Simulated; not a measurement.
# Yb2Cl2O4H4, a composed functional: a self-consistent calculation at fixed positions

Program: an electronic-structure code (development build), plane waves with its own PAW datasets. The cell is a known structure type with other elements put in, then strained and with its atoms displaced. It was generated, and needn't be a real material.

## Input

Lengths are in Å, energies in eV and positions fractional. Keys for the starting density, mixing and convergence are left out.

```yaml
crystal:
  lattice:
    - [5.984403, -0.016494, 0.004351]
    - [-0.009504, 3.43108, -0.021088]
    - [-1.71933, -0.032494, 6.052857]
  atoms:
    - { symbol: Yb, position: [0.273643, 0.254889, 0.102771] }
    - { symbol: Yb, position: [0.701077, 0.749665, 0.876603] }
    - { symbol: Cl, position: [0.24385, 0.735317, 0.441031] }
    - { symbol: Cl, position: [0.778695, 0.217304, 0.578664] }
    - { symbol: O, position: [0.094157, 0.779281, 0.912672] }
    - { symbol: O, position: [0.909133, 0.27906, 0.070698] }
    - { symbol: H, position: [0.119916, 0.761271, 0.768724] }
    - { symbol: H, position: [0.871334, 0.218512, 0.233956] }
    - { symbol: O, position: [0.543764, 0.728181, 0.155245] }
    - { symbol: O, position: [0.455086, 0.247672, 0.834266] }
    - { symbol: H, position: [0.657634, 0.768942, 0.281473] }
    - { symbol: H, position: [0.352028, 0.260844, 0.689509] }
kpoints:
  mp_grid: { grid: [3, 5, 3], shift: [0.0, 0.5, 0.0] }
magnetization:
  spin_polarized: false
scf:
  occupations: { method: gaussian, width: 0.0333 }
  lower_state_search: "off"
hamiltonian:
  pseudopotentials: { kind: paw }
  xc: { exchange: rpw86, correlation: none }
basis:
  ecutwfc: 420
```

## Result

- Free energy: -31987.0947 eV per cell, -2665.5912 eV per atom (its zero depends on the PAW datasets)
- Energy extrapolated to zero smearing: -31987.0867 eV per cell
- Valence electrons: 90
- k-points at the start of the run: 23
- Spin: not polarised

Electrons near each atom are the smooth valence density's integral over a sphere (radii in Å: Yb 1.40, Cl 1.28, O 0.95, H 0.66). The spheres may overlap, only waves up to 11 Å⁻¹ are summed, and the values aren't ionic charges.

| Atom | Electrons |
|---|---|
| Yb 1 | 22.26 |
| Yb 2 | 22.23 |
| Cl 3 | 6.32 |
| Cl 4 | 6.34 |
| O 5 | 5.98 |
| O 6 | 5.83 |
| H 7 | 1.08 |
| H 8 | 0.74 |
| O 9 | 6.01 |
| O 10 | 5.98 |
| H 11 | 1.25 |
| H 12 | 1.11 |

Long-wave Fourier components of the smooth valence density, as its integral over the cell times exp(-iG·r), in electrons:

| h k l | d, Å | Re | Im |
|---|---|---|---|
| 0 0 1 | 6.054 | 37.0 | 3.43 |
| 1 0 0 | 5.758 | -9.39 | -0.92 |
| 1 0 -1 | 4.891 | 17.4 | 0.21 |
| 1 0 1 | 3.699 | -24.4 | -3.17 |
| 0 1 0 | 3.431 | -0.52 | 0.08 |
| 1 0 -2 | 3.042 | 27.1 | -2.17 |
| 0 0 2 | 3.027 | 8.69 | 0.19 |
| 0 1 -1 | 3.001 | 13.8 | -3.49 |
| 0 1 1 | 2.969 | -15.9 | 0.53 |
| 1 -1 0 | 2.959 | 23.1 | 3.44 |
| 1 1 0 | 2.936 | -21.4 | -2.41 |
| 2 0 -1 | 2.928 | -17.0 | -3.81 |
| 2 0 0 | 2.879 | -24.0 | -3.65 |
| 1 1 -1 | 2.812 | -18.9 | -2.53 |

This state isn't known to be the ground state.
